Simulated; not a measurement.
# BaMo6S8, a composed functional: a self-consistent calculation at fixed positions

Program: an electronic-structure code (development build), plane waves with its own PAW datasets. The cell is disordered. It was generated, and needn't be a real material.

## Input

Lengths are in Å, energies in eV and positions fractional. Keys for the starting density, mixing and convergence are left out.

```yaml
crystal:
  lattice:
    - [7.1821, -0.808544, 0.792737]
    - [-1.345455, 6.945729, 0.382958]
    - [0.032435, -0.136152, 6.480221]
  atoms:
    - { symbol: Ba, position: [0.809072, 0.756552, 0.802056] }
    - { symbol: Mo, position: [0.353437, 0.990182, 0.540006] }
    - { symbol: Mo, position: [0.781395, 0.16711, 0.55036] }
    - { symbol: Mo, position: [0.443669, 0.419216, 0.633972] }
    - { symbol: Mo, position: [0.48367, 0.682895, 0.246907] }
    - { symbol: Mo, position: [0.837404, 0.454764, 0.193553] }
    - { symbol: Mo, position: [0.187439, 0.26332, 0.308521] }
    - { symbol: S, position: [0.091841, 0.170578, 0.740342] }
    - { symbol: S, position: [0.899928, 0.112098, 0.07812] }
    - { symbol: S, position: [0.161261, 0.44589, 0.948106] }
    - { symbol: S, position: [0.027878, 0.835298, 0.33703] }
    - { symbol: S, position: [0.149893, 0.605964, 0.622935] }
    - { symbol: S, position: [0.368951, 0.776485, 0.885951] }
    - { symbol: S, position: [0.202064, 0.004009, 0.012642] }
    - { symbol: S, position: [0.50655, 0.15686, 0.14265] }
kpoints:
  mp_grid: { grid: [3, 3, 3], shift: [0.5, 0.5, 0.5] }
magnetization:
  spin_polarized: false
scf:
  occupations: { method: fermi_dirac }
  lower_state_search: "off"
hamiltonian:
  pseudopotentials: { kind: paw }
  xc:
    exchange: { pbe: { weight: 1.0, kappa: 0.72, mu: 0.2781 } }
    correlation: { pbe: { weight: 1.0, beta: 0.0398 } }
basis:
  ecutwfc: 420
```

## Result

- Free energy: -43343.3192 eV per cell, -2889.5546 eV per atom (its zero depends on the PAW datasets)
- Energy extrapolated to zero smearing: -43343.0052 eV per cell
- Valence electrons: 142
- k-points at the start of the run: 14
- Spin: not polarised

Electrons near each atom are the smooth valence density's integral over a sphere (radii in Å: Ba 1.40, Mo 1.40, S 1.32). The spheres may overlap, only waves up to 11 Å⁻¹ are summed, and the values aren't ionic charges.

| Atom | Electrons |
|---|---|
| Ba 1 | 7.45 |
| Mo 2 | 12.31 |
| Mo 3 | 12.22 |
| Mo 4 | 12.30 |
| Mo 5 | 12.16 |
| Mo 6 | 12.23 |
| Mo 7 | 12.35 |
| S 8 | 5.50 |
| S 9 | 5.32 |
| S 10 | 5.42 |
| S 11 | 5.21 |
| S 12 | 5.28 |
| S 13 | 5.35 |
| S 14 | 5.38 |
| S 15 | 5.18 |

Long-wave Fourier components of the smooth valence density, as its integral over the cell times exp(-iG·r), in electrons:

| h k l | d, Å | Re | Im |
|---|---|---|---|
| 1 0 0 | 6.896 | -2.83 | -14.3 |
| 0 1 0 | 6.763 | -1.04 | -13.8 |
| 0 0 1 | 6.422 | -14.4 | -9.44 |
| 1 -1 0 | 5.757 | 3.39 | 5.86 |
| 1 0 1 | 5.042 | 12.4 | 2.40 |
| 0 1 1 | 4.828 | -9.68 | 16.1 |
| 0 1 -1 | 4.503 | -2.41 | 4.19 |
| 1 0 -1 | 4.419 | 6.35 | 7.30 |
| 1 -1 1 | 4.398 | 2.98 | 4.14 |
| 1 1 0 | 4.240 | 2.99 | -15.1 |
| 1 -1 -1 | 4.183 | 1.09 | -0.54 |
| 1 1 1 | 3.761 | -24.6 | -1.40 |
| 2 -1 0 | 3.524 | -1.80 | -12.0 |
| 1 -2 0 | 3.470 | -10.1 | -4.11 |

This state isn't known to be the ground state.
